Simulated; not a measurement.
# Na7F7, a composed functional: a self-consistent calculation at fixed positions

Program: an electronic-structure code (development build), plane waves with its own PAW datasets. The cell is a slab in vacuum. It was generated, and needn't be a real material.

## Input

Lengths are in Å, energies in eV and positions fractional. Keys for the starting density, mixing and convergence are left out.

```yaml
crystal:
  lattice:
    - [4.8347, 0.0, 0.0]
    - [-0.070931, 3.516276, 0.0]
    - [0.0, 0.0, 27.76436643]
  atoms:
    - { symbol: Na, position: [0.235237, 0.265915, 0.3063111] }
    - { symbol: Na, position: [0.752422, 0.761204, 0.37580226] }
    - { symbol: Na, position: [0.263058, 0.287913, 0.44014587] }
    - { symbol: Na, position: [0.744571, 0.75505, 0.50063747] }
    - { symbol: Na, position: [0.273013, 0.24574, 0.565908] }
    - { symbol: Na, position: [0.805341, 0.736959, 0.62541412] }
    - { symbol: Na, position: [0.264618, 0.289253, 0.69385219] }
    - { symbol: F, position: [0.74921, 0.224793, 0.30614781] }
    - { symbol: F, position: [0.255022, 0.747785, 0.37264544] }
    - { symbol: F, position: [0.777469, 0.260478, 0.43610336] }
    - { symbol: F, position: [0.251582, 0.739874, 0.50222659] }
    - { symbol: F, position: [0.780695, 0.251633, 0.56285262] }
    - { symbol: F, position: [0.256268, 0.722934, 0.6250356] }
    - { symbol: F, position: [0.756276, 0.266865, 0.68727384] }
kpoints:
  mp_grid: { grid: [4, 5, 1], shift: [0.0, 0.5, 0.0] }
magnetization:
  spin_polarized: false
scf:
  occupations: { method: fermi_dirac }
  lower_state_search: "off"
hamiltonian:
  pseudopotentials: { kind: paw }
  xc: { exchange: slater, correlation: pbe }
efield:
  axis: 3
  dipole_correction: true
basis:
  ecutwfc: 420
```

## Result

- Free energy: -15689.4494 eV per cell, -1120.6750 eV per atom (its zero depends on the PAW datasets)
- Energy extrapolated to zero smearing: -15689.4494 eV per cell
- Valence electrons: 112
- k-points at the start of the run: 11
- Spin: not polarised

Electrons near each atom are the smooth valence density's integral over a sphere (radii in Å: Na 1.40, F 0.96). The spheres may overlap, only waves up to 11 Å⁻¹ are summed, and the values aren't ionic charges.

| Atom | Electrons |
|---|---|
| Na 1 | 8.19 |
| Na 2 | 8.27 |
| Na 3 | 8.29 |
| Na 4 | 8.28 |
| Na 5 | 8.31 |
| Na 6 | 8.35 |
| Na 7 | 8.19 |
| F 8 | 6.61 |
| F 9 | 6.62 |
| F 10 | 6.63 |
| F 11 | 6.63 |
| F 12 | 6.63 |
| F 13 | 6.64 |
| F 14 | 6.62 |

Long-wave Fourier components of the smooth valence density, as its integral over the cell times exp(-iG·r), in electrons:

| h k l | d, Å | Re | Im |
|---|---|---|---|
| 0 0 1 | 27.764 | -79.2 | 0.25 |
| 0 0 2 | 13.882 | 14.2 | -1.10 |
| 0 0 3 | 9.255 | 22.6 | 1.59 |
| 0 0 4 | 6.941 | -12.1 | -0.60 |
| 0 0 5 | 5.553 | -10.9 | -1.05 |
| 1 0 0 | 4.834 | 2.86 | -1.20 |
| 1 0 1 | 4.762 | -1.32 | 0.69 |
| 1 0 -1 | 4.762 | -2.67 | -0.37 |
| 0 0 6 | 4.627 | 10.4 | 1.32 |
| 1 0 2 | 4.565 | -0.62 | -0.16 |
| 1 0 -2 | 4.565 | 0.59 | 2.68 |
| 1 0 3 | 4.285 | 2.25 | 1.38 |
| 1 0 -3 | 4.285 | 1.43 | -2.33 |
| 1 0 4 | 3.967 | -3.33 | -2.54 |

This state isn't known to be the ground state.
